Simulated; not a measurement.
# Yb2C2O6H6Re, r2SCAN: a self-consistent calculation at fixed positions

Program: an electronic-structure code (development build), plane waves with its own PAW datasets. The cell is a crystal's, with a point defect. It was generated, and needn't be a real material.

## Input

Lengths are in Å, energies in eV and positions fractional. Keys for the starting density, mixing and convergence are left out.

```yaml
crystal:
  lattice:
    - [2.770329, 4.764956, 0.012175]
    - [-2.686237, 4.716399, -0.003154]
    - [0.019441, 0.006606, 6.911829]
  atoms:
    - { symbol: Yb, position: [0.992551, 0.015435, 0.997714], spin: 1.0 }
    - { symbol: Yb, position: [0.00135, 0.98487, 0.4906], spin: 1.0 }
    - { symbol: C, position: [0.330358, 0.326999, 0.245237] }
    - { symbol: C, position: [0.658226, 0.66631, 0.751244] }
    - { symbol: O, position: [0.325681, 0.082723, 0.25328] }
    - { symbol: O, position: [0.92826, 0.397202, 0.759245] }
    - { symbol: O, position: [0.607633, 0.311261, 0.255921] }
    - { symbol: O, position: [0.691049, 0.928457, 0.757585] }
    - { symbol: O, position: [0.072597, 0.611074, 0.240434] }
    - { symbol: O, position: [0.398581, 0.693771, 0.760167] }
    - { symbol: H, position: [0.548414, 0.908425, 0.24871] }
    - { symbol: H, position: [0.078706, 0.439358, 0.739029] }
    - { symbol: H, position: [0.535731, 0.535954, 0.25429] }
    - { symbol: H, position: [0.478864, 0.085289, 0.762021] }
    - { symbol: H, position: [0.91003, 0.558869, 0.25263] }
    - { symbol: H, position: [0.445439, 0.463618, 0.770022] }
    - { symbol: Re, position: [0.349583, 0.333796, 0.554318], spin: 2.0 }
kpoints:
  mp_grid: { grid: [4, 4, 3], shift: [0.5, 0.0, 0.0] }
magnetization:
  spin_polarized: true
scf:
  occupations: { method: fermi_dirac }
hamiltonian:
  pseudopotentials: { kind: paw }
  xc: r2scan
total_charge: -1
basis:
  ecutwfc: 500
```

## Result

- Free energy: -42476.1939 eV per cell, -2498.5996 eV per atom (its zero depends on the PAW datasets)
- Energy extrapolated to zero smearing: -42476.1631 eV per cell
- Valence electrons: 114
- k-points at the start of the run: 24
- Spin: collinear
- Total spin moment of the cell: about 1.9 μB

Electrons near each atom are the smooth valence density's integral over a sphere (radii in Å: Yb 1.40, C 1.06, O 0.95, H 0.66, Re 1.40). The spheres may overlap, only waves up to 11 Å⁻¹ are summed, and the values aren't ionic charges. The spin moments are the program's own, from other spheres that don't overlap.

| Atom | Electrons | Spin moment, μB |
|---|---|---|
| Yb 1 | 22.06 | 0.00 |
| Yb 2 | 22.14 | 0.06 |
| C 3 | 4.92 | 0.16 |
| C 4 | 4.60 | -0.30 |
| O 5 | 6.01 | 0.06 |
| O 6 | 5.97 | 0.00 |
| O 7 | 5.89 | 0.04 |
| O 8 | 5.88 | 0.00 |
| O 9 | 5.89 | 0.05 |
| O 10 | 5.97 | -0.01 |
| H 11 | 0.77 | 0.00 |
| H 12 | 1.13 | 0.00 |
| H 13 | 0.82 | 0.00 |
| H 14 | 0.97 | 0.00 |
| H 15 | 0.84 | 0.00 |
| H 16 | 0.82 | 0.01 |
| Re 17 | 14.04 | 0.71 |

Long-wave Fourier components of the smooth valence density, as its integral over the cell times exp(-iG·r), in electrons:

| h k l | d, Å | Re | Im |
|---|---|---|---|
| 0 0 1 | 6.912 | -11.5 | 3.57 |
| 1 0 0 | 4.765 | 25.2 | -8.44 |
| 1 1 0 | 4.740 | 26.7 | 12.0 |
| 0 1 0 | 4.693 | 26.6 | -10.2 |
| 1 0 1 | 3.934 | -1.67 | 6.35 |
| 1 0 -1 | 3.913 | 13.5 | 11.7 |
| 1 1 1 | 3.913 | 11.9 | -13.4 |
| 1 1 -1 | 3.906 | -4.25 | -9.58 |
| 0 1 -1 | 3.889 | 12.0 | 8.04 |
| 0 1 1 | 3.875 | -2.90 | 2.90 |
| 0 0 2 | 3.456 | 6.10 | -1.89 |
| 1 0 2 | 2.805 | 29.1 | -0.45 |
| 1 1 2 | 2.795 | 40.4 | 10.4 |
| 1 1 -2 | 2.790 | 29.9 | 0.85 |

This state isn't known to be the ground state.
